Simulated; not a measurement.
# As4Se6, r2SCAN: a self-consistent calculation at fixed positions

Program: an electronic-structure code (development build), plane waves with its own PAW datasets. The cell matches entry 9017458 of the Crystallography Open Database, at 1.033 times its volume per atom.

## Input

Lengths are in Å, energies in eV and positions fractional. Keys for the starting density, mixing and convergence are left out.

```yaml
crystal:
  lattice:
    - [0.0, 3.770673, 0.0]
    - [6.757895, -1.885336, 0.0]
    - [0.820268, 0.0, -9.375702]
  atoms:
    - { symbol: As, position: [0.205, 0.41, 0.855] }
    - { symbol: As, position: [0.795, 0.59, 0.145] }
    - { symbol: As, position: [0.615, 0.23, 0.555] }
    - { symbol: As, position: [0.385, 0.77, 0.445] }
    - { symbol: Se, position: [0.032, 0.064, 0.718] }
    - { symbol: Se, position: [0.968, 0.936, 0.282] }
    - { symbol: Se, position: [0.78, 0.56, 0.663] }
    - { symbol: Se, position: [0.22, 0.44, 0.337] }
    - { symbol: Se, position: [0.375, 0.75, 0.966] }
    - { symbol: Se, position: [0.625, 0.25, 0.034] }
kpoints:
  mp_grid: { grid: [5, 3, 2], shift: [0.0, 0.5, 0.0] }
magnetization:
  spin_polarized: false
scf:
  occupations: { method: fermi_dirac, width: 0.0161 }
  lower_state_search: "off"
hamiltonian:
  pseudopotentials: { kind: paw }
  xc: r2scan
basis:
  ecutwfc: 500
```

## Result

- Free energy: -52327.8015 eV per cell, -5232.7801 eV per atom (its zero depends on the PAW datasets)
- Energy extrapolated to zero smearing: -52327.8015 eV per cell
- Valence electrons: 156
- k-points at the start of the run: 16
- Spin: not polarised

Electrons near each atom are the smooth valence density's integral over a sphere (radii in Å: As 1.40, Se 1.40). The spheres may overlap, only waves up to 11 Å⁻¹ are summed, and the values aren't ionic charges.

| Atom | Electrons |
|---|---|
| As 1 | 13.79 |
| As 2 | 13.79 |
| As 3 | 13.77 |
| As 4 | 13.77 |
| Se 5 | 14.91 |
| Se 6 | 14.91 |
| Se 7 | 14.97 |
| Se 8 | 14.97 |
| Se 9 | 14.93 |
| Se 10 | 14.93 |

Long-wave Fourier components of the smooth valence density, as the integral over the cell of the density times exp(-iG·r), in electrons:

| h k l | d, Å | Re | Im |
|---|---|---|---|
| 0 0 1 | 9.376 | -1.42 | 0.00 |
| 0 1 0 | 6.732 | -19.8 | 0.00 |
| 0 1 1 | 5.709 | 7.66 | 0.00 |
| 0 1 -1 | 5.256 | -23.3 | 0.00 |
| 0 0 2 | 4.688 | 0.33 | 0.00 |
| 0 1 2 | 4.015 | -12.1 | 0.00 |
| 0 1 -2 | 3.699 | 5.03 | 0.00 |
| 1 0 0 | 3.631 | 0.71 | 0.00 |
| 1 -1 0 | 3.631 | 0.71 | 0.00 |
| 1 0 1 | 3.413 | -4.26 | 0.00 |
| 1 -1 -1 | 3.413 | -4.26 | 0.00 |
| 0 2 0 | 3.366 | -1.78 | 0.00 |
| 1 0 -1 | 3.359 | -4.21 | 0.00 |
| 1 -1 1 | 3.359 | -4.21 | 0.00 |

This state isn't known to be the ground state.
